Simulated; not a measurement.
# PGe3Ag4La4, a composed functional: a self-consistent calculation at fixed positions

Program: an electronic-structure code (development build), plane waves with its own PAW datasets. The cell is a crystal's, with a point defect. It was generated, and needn't be a real material.

## Input

Lengths are in Å, energies in eV and positions fractional. Keys for the starting density, mixing and convergence are left out.

```yaml
crystal:
  lattice:
    - [6.836142, 3.947226, -0.003335]
    - [-2.277043, 3.944332, -0.002998]
    - [-0.000292, -0.006165, 7.892169]
  atoms:
    - { symbol: P, position: [0.156983, 0.492727, 0.461385] }
    - { symbol: Ge, position: [0.668724, 0.004752, 0.455089] }
    - { symbol: Ge, position: [0.33177, 0.000736, 0.963569] }
    - { symbol: Ge, position: [0.838699, 0.491457, 0.953233] }
    - { symbol: Ag, position: [0.17671, 0.494751, 0.003636] }
    - { symbol: Ag, position: [0.663763, 0.025062, 0.005191] }
    - { symbol: Ag, position: [0.328892, 0.003088, 0.49172] }
    - { symbol: Ag, position: [0.837473, 0.503354, 0.490534] }
    - { symbol: La, position: [0.002703, 0.994065, 0.244059] }
    - { symbol: La, position: [0.507815, 0.489184, 0.243539] }
    - { symbol: La, position: [0.996702, 0.002417, 0.757458] }
    - { symbol: La, position: [0.500427, 0.497689, 0.750652] }
kpoints:
  mp_grid: { grid: [3, 4, 3], shift: [0.0, 0.0, 0.0] }
magnetization:
  spin_polarized: false
scf:
  occupations: { method: fermi_dirac }
  lower_state_search: "off"
hamiltonian:
  pseudopotentials: { kind: paw }
  xc:
    exchange: { pbe: { weight: 1.0, kappa: 0.498, mu: 0.2552 } }
    correlation: pbesol
basis:
  ecutwfc: 420
```

## Result

- Free energy: -69285.3421 eV per cell, -5773.7785 eV per atom (its zero depends on the PAW datasets)
- Energy extrapolated to zero smearing: -69285.2386 eV per cell
- Valence electrons: 167
- k-points at the start of the run: 19
- Spin: not polarised

Electrons near each atom are the smooth valence density's integral over a sphere (radii in Å: P 1.39, Ge 1.40, Ag 1.40, La 1.40). The spheres may overlap, only waves up to 11 Å⁻¹ are summed, and the values aren't ionic charges.

| Atom | Electrons |
|---|---|
| P 1 | 4.44 |
| Ge 2 | 12.99 |
| Ge 3 | 13.05 |
| Ge 4 | 13.02 |
| Ag 5 | 18.23 |
| Ag 6 | 18.22 |
| Ag 7 | 18.14 |
| Ag 8 | 18.23 |
| La 9 | 8.20 |
| La 10 | 8.20 |
| La 11 | 8.22 |
| La 12 | 8.21 |

Long-wave Fourier components of the smooth valence density, as its integral over the cell times exp(-iG·r), in electrons:

| h k l | d, Å | Re | Im |
|---|---|---|---|
| 1 0 0 | 7.894 | -3.97 | 6.93 |
| 0 0 1 | 7.892 | 9.81 | -0.88 |
| 1 0 -1 | 5.584 | 0.55 | -9.69 |
| 1 0 1 | 5.579 | 4.43 | -6.27 |
| 0 1 0 | 4.554 | 8.31 | -4.57 |
| 0 1 -1 | 3.947 | -7.65 | 0.14 |
| 2 0 0 | 3.947 | -25.1 | 7.58 |
| 0 0 2 | 3.946 | 66.9 | 19.9 |
| 1 1 0 | 3.945 | -22.3 | -5.52 |
| 1 -1 0 | 3.945 | -25.8 | -8.92 |
| 0 1 1 | 3.942 | -7.71 | -6.21 |
| 2 0 -1 | 3.531 | 4.25 | -19.2 |
| 1 1 -1 | 3.531 | -8.11 | 20.3 |
| 1 0 -2 | 3.531 | 1.31 | 4.46 |

This state isn't known to be the ground state.
